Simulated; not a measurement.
# Mo2Lu4S8, a composed functional: a self-consistent calculation at fixed positions

Program: an electronic-structure code (development build), plane waves with its own PAW datasets. The cell is a known structure type with other elements put in, then strained and with its atoms displaced. It was generated, and needn't be a real material.

## Input

Lengths are in Å, energies in eV and positions fractional. Keys for the starting density, mixing and convergence are left out.

```yaml
crystal:
  lattice:
    - [-0.001619, 5.467912, 5.47135]
    - [5.46255, -0.001137, 5.470868]
    - [5.461067, 5.465946, 0.000347]
  atoms:
    - { symbol: Mo, position: [0.986688, 0.002276, 0.007549] }
    - { symbol: Mo, position: [0.217733, 0.225209, 0.275887] }
    - { symbol: Lu, position: [0.631484, 0.572411, 0.668671] }
    - { symbol: Lu, position: [0.1248, 0.606594, 0.682095] }
    - { symbol: Lu, position: [0.685646, 0.60758, 0.124294] }
    - { symbol: Lu, position: [0.656927, 0.150819, 0.554802] }
    - { symbol: S, position: [0.394155, 0.377716, 0.360259] }
    - { symbol: S, position: [0.449601, 0.861391, 0.8697] }
    - { symbol: S, position: [0.39897, 0.338558, 0.872824] }
    - { symbol: S, position: [0.850566, 0.36695, 0.898267] }
    - { symbol: S, position: [0.845691, 0.430801, 0.380359] }
    - { symbol: S, position: [0.882364, 0.88457, 0.890929] }
    - { symbol: S, position: [0.343269, 0.877949, 0.37811] }
    - { symbol: S, position: [0.887991, 0.851856, 0.364025] }
kpoints:
  mp_grid: { grid: [3, 3, 3], shift: [0.0, 0.0, 0.0] }
magnetization:
  spin_polarized: false
scf:
  occupations: { method: cold, width: 0.0532 }
  lower_state_search: "off"
hamiltonian:
  pseudopotentials: { kind: paw }
  xc: { exchange: { b88: 0.42, slater: 0.58 }, correlation: pbe }
basis:
  ecutwfc: 420
```

## Result

- Free energy: -74991.2150 eV per cell, -5356.5154 eV per atom (its zero depends on the PAW datasets)
- Energy extrapolated to zero smearing: -74991.2151 eV per cell
- Valence electrons: 176
- k-points at the start of the run: 14
- Spin: not polarised

Electrons near each atom are the smooth valence density's integral over a sphere (radii in Å: Mo 1.40, Lu 1.40, S 1.32). The spheres may overlap, only waves up to 11 Å⁻¹ are summed, and the values aren't ionic charges.

| Atom | Electrons |
|---|---|
| Mo 1 | 12.83 |
| Mo 2 | 12.57 |
| Lu 3 | 23.06 |
| Lu 4 | 22.85 |
| Lu 5 | 23.13 |
| Lu 6 | 22.91 |
| S 7 | 5.29 |
| S 8 | 5.25 |
| S 9 | 5.40 |
| S 10 | 5.55 |
| S 11 | 5.70 |
| S 12 | 5.60 |
| S 13 | 5.43 |
| S 14 | 5.39 |

Long-wave Fourier components of the smooth valence density, as its integral over the cell times exp(-iG·r), in electrons:

| h k l | d, Å | Re | Im |
|---|---|---|---|
| 1 0 0 | 6.314 | -8.60 | 32.2 |
| 0 1 0 | 6.314 | -28.9 | 8.72 |
| 1 1 1 | 6.312 | -28.2 | -11.9 |
| 0 0 1 | 6.311 | -14.3 | 18.2 |
| 1 1 0 | 5.471 | 5.97 | -2.63 |
| 1 0 1 | 5.468 | 12.0 | -0.86 |
| 0 1 1 | 5.463 | -9.36 | -1.04 |
| 2 1 1 | 3.868 | 15.5 | 2.17 |
| 0 1 -1 | 3.867 | 16.4 | 29.4 |
| 1 0 -1 | 3.866 | 16.7 | 1.51 |
| 1 2 1 | 3.865 | 18.5 | -7.54 |
| 1 -1 0 | 3.865 | 16.2 | -15.7 |
| 1 1 2 | 3.863 | 14.2 | 6.78 |
| 2 1 0 | 3.299 | 26.6 | 37.0 |

This state isn't known to be the ground state.
